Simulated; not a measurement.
# Ca4Ru4Ge4, a composed functional: a self-consistent calculation at fixed positions

Program: an electronic-structure code (development build), plane waves with its own PAW datasets. The cell is a known structure type with other elements put in, then strained and with its atoms displaced. It was generated, and needn't be a real material.

## Input

Lengths are in Å, energies in eV and positions fractional. Keys for the starting density, mixing and convergence are left out.

```yaml
crystal:
  lattice:
    - [7.329333, -0.00179, -0.01663]
    - [-0.001091, 4.473076, -0.000788]
    - [-0.018799, -0.001463, 8.318181]
  atoms:
    - { symbol: Ca, position: [0.154739, 0.252883, 0.085225] }
    - { symbol: Ca, position: [0.364376, 0.750574, 0.553884] }
    - { symbol: Ca, position: [0.630264, 0.250477, 0.429675] }
    - { symbol: Ca, position: [0.858253, 0.745939, 0.925218] }
    - { symbol: Ru, position: [0.02489, 0.210948, 0.660977] }
    - { symbol: Ru, position: [0.484706, 0.724931, 0.170841] }
    - { symbol: Ru, position: [0.53089, 0.260423, 0.822828] }
    - { symbol: Ru, position: [0.970868, 0.760106, 0.313268] }
    - { symbol: Ge, position: [0.267928, 0.245657, 0.407877] }
    - { symbol: Ge, position: [0.24845, 0.767825, 0.877236] }
    - { symbol: Ge, position: [0.77248, 0.281471, 0.107024] }
    - { symbol: Ge, position: [0.736572, 0.741229, 0.612288] }
kpoints:
  mp_grid: { grid: [3, 4, 2], shift: [0.5, 0.0, 0.5] }
magnetization:
  spin_polarized: false
scf:
  occupations: { method: fermi_dirac, width: 0.019 }
  lower_state_search: "off"
hamiltonian:
  pseudopotentials: { kind: paw }
  xc:
    exchange: { pbe: { weight: 1.0, kappa: 0.889, mu: 0.2335 } }
    correlation: { pbe: { weight: 1.0, beta: 0.0775 } }
basis:
  ecutwfc: 420
```

## Result

- Free energy: -48019.6252 eV per cell, -4001.6354 eV per atom (its zero depends on the PAW datasets)
- Energy extrapolated to zero smearing: -48019.6190 eV per cell
- Valence electrons: 160
- k-points at the start of the run: 12
- Spin: not polarised

Electrons near each atom are the smooth valence density's integral over a sphere (radii in Å: Ca 1.40, Ru 1.40, Ge 1.40). The spheres may overlap, only waves up to 11 Å⁻¹ are summed, and the values aren't ionic charges.

| Atom | Electrons |
|---|---|
| Ca 1 | 8.54 |
| Ca 2 | 8.71 |
| Ca 3 | 8.62 |
| Ca 4 | 8.60 |
| Ru 5 | 14.61 |
| Ru 6 | 14.61 |
| Ru 7 | 14.62 |
| Ru 8 | 14.62 |
| Ge 9 | 12.92 |
| Ge 10 | 12.74 |
| Ge 11 | 12.81 |
| Ge 12 | 12.81 |

Long-wave Fourier components of the smooth valence density, as its integral over the cell times exp(-iG·r), in electrons:

| h k l | d, Å | Re | Im |
|---|---|---|---|
| 0 0 1 | 8.318 | -2.18 | 0.08 |
| 1 0 0 | 7.329 | -2.01 | 1.08 |
| 1 0 -1 | 5.511 | -3.30 | 3.97 |
| 1 0 1 | 5.487 | -2.51 | 1.24 |
| 0 1 0 | 4.473 | -0.57 | 0.37 |
| 0 0 2 | 4.159 | -1.14 | -2.81 |
| 0 1 -1 | 3.940 | -5.94 | -2.27 |
| 0 1 1 | 3.939 | -1.93 | 6.44 |
| 1 -1 0 | 3.819 | 7.24 | -4.34 |
| 1 1 0 | 3.817 | 4.04 | -4.83 |
| 2 0 0 | 3.665 | -4.14 | 2.11 |
| 1 0 -2 | 3.624 | -22.0 | 1.42 |
| 1 0 2 | 3.610 | 17.9 | -6.00 |
| 1 -1 -1 | 3.473 | -19.5 | -1.33 |

This state isn't known to be the ground state.
